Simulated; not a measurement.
# Nd4Pb2Pd4, PBE +U: a self-consistent calculation at fixed positions

Program: an electronic-structure code (development build), plane waves with its own PAW datasets. The cell is a known structure type with other elements put in, at an estimated volume. It was generated, and needn't be a real material.

## Input

Lengths are in Å, energies in eV and positions fractional. Keys for the starting density, mixing and convergence are left out.

```yaml
crystal:
  lattice:
    - [8.02838284, 0.0, 0.0]
    - [0.0, 8.02838284, 0.0]
    - [0.0, 0.0, 3.77155589]
  atoms:
    - { symbol: Nd, position: [0.1727, 0.6727, 0.5], spin: 3.0 }
    - { symbol: Nd, position: [0.3273, 0.1727, 0.5], spin: 3.0 }
    - { symbol: Nd, position: [0.8273, 0.3273, 0.5], spin: 3.0 }
    - { symbol: Nd, position: [0.6727, 0.8273, 0.5], spin: 3.0 }
    - { symbol: Pb, position: [0.0, 0.0, 0.0] }
    - { symbol: Pb, position: [0.5, 0.5, 0.0] }
    - { symbol: Pd, position: [0.3749, 0.8749, 0.0], spin: 1.0 }
    - { symbol: Pd, position: [0.1251, 0.3749, 0.0], spin: 1.0 }
    - { symbol: Pd, position: [0.6251, 0.1251, 0.0], spin: 1.0 }
    - { symbol: Pd, position: [0.8749, 0.6251, 0.0], spin: 1.0 }
kpoints:
  mp_grid: { grid: [3, 3, 5], shift: [0.5, 0.5, 0.5] }
magnetization:
  spin_polarized: true
scf:
  occupations: { method: fermi_dirac, width: 0.0542 }
hamiltonian:
  pseudopotentials: { kind: paw }
  xc: pbe
  hubbard:
    projectors: all-electron-ortho-atomic
    sites:
      - { species: Nd, l: f, u: 3.86, j: 0.45 }
      - { species: Pd, l: d, u: 1.64, j: 0.55 }
basis:
  ecutwfc: 420
```

## Result

- Free energy: -81034.8673 eV per cell, -8103.4867 eV per atom (its zero depends on the PAW datasets)
- Energy extrapolated to zero smearing: -81034.8412 eV per cell
- Valence electrons: 156
- k-points at the start of the run: 23 (the crystal's symmetry wasn't imposed)
- Spin: collinear
- Total spin moment of the cell: about 12.7 μB

Electrons near each atom are the smooth valence density's integral over a sphere (radii in Å: Nd 1.40, Pb 1.40, Pd 1.40). The spheres may overlap, only waves up to 11 Å⁻¹ are summed, and the values aren't ionic charges. The spin moments are the program's own, from other spheres that don't overlap.

| Atom | Electrons | Spin moment, μB |
|---|---|---|
| Nd 1 | 11.47 | 3.04 |
| Nd 2 | 11.47 | 3.04 |
| Nd 3 | 11.47 | 3.04 |
| Nd 4 | 11.47 | 3.04 |
| Pb 5 | 12.07 | -0.01 |
| Pb 6 | 12.07 | -0.01 |
| Pd 7 | 17.35 | -0.02 |
| Pd 8 | 17.35 | -0.02 |
| Pd 9 | 17.35 | -0.02 |
| Pd 10 | 17.35 | -0.02 |

Long-wave Fourier components of the smooth valence density, as its integral over the cell times exp(-iG·r), in electrons:

| h k l | d, Å | Re | Im |
|---|---|---|---|
| 1 1 0 | 5.677 | -18.2 | 0.00 |
| 1 -1 0 | 5.677 | -18.2 | 0.00 |
| 0 2 0 | 4.014 | -0.53 | 0.00 |
| 2 0 0 | 4.014 | -0.53 | 0.00 |
| 0 0 1 | 3.772 | 39.7 | 0.00 |
| 1 2 0 | 3.590 | 14.3 | 0.00 |
| 1 -2 0 | 3.590 | -14.3 | 0.00 |
| 2 1 0 | 3.590 | -14.3 | 0.00 |
| 2 -1 0 | 3.590 | 14.3 | 0.00 |
| 1 1 1 | 3.142 | -2.50 | 0.00 |
| 1 1 -1 | 3.142 | -2.50 | 0.00 |
| 1 -1 1 | 3.142 | -2.50 | 0.00 |
| 1 -1 -1 | 3.142 | -2.50 | 0.00 |
| 2 2 0 | 2.838 | 21.8 | 0.00 |

This state isn't known to be the ground state. An open f shell has many self-consistent states, and a run often ends in a higher one.
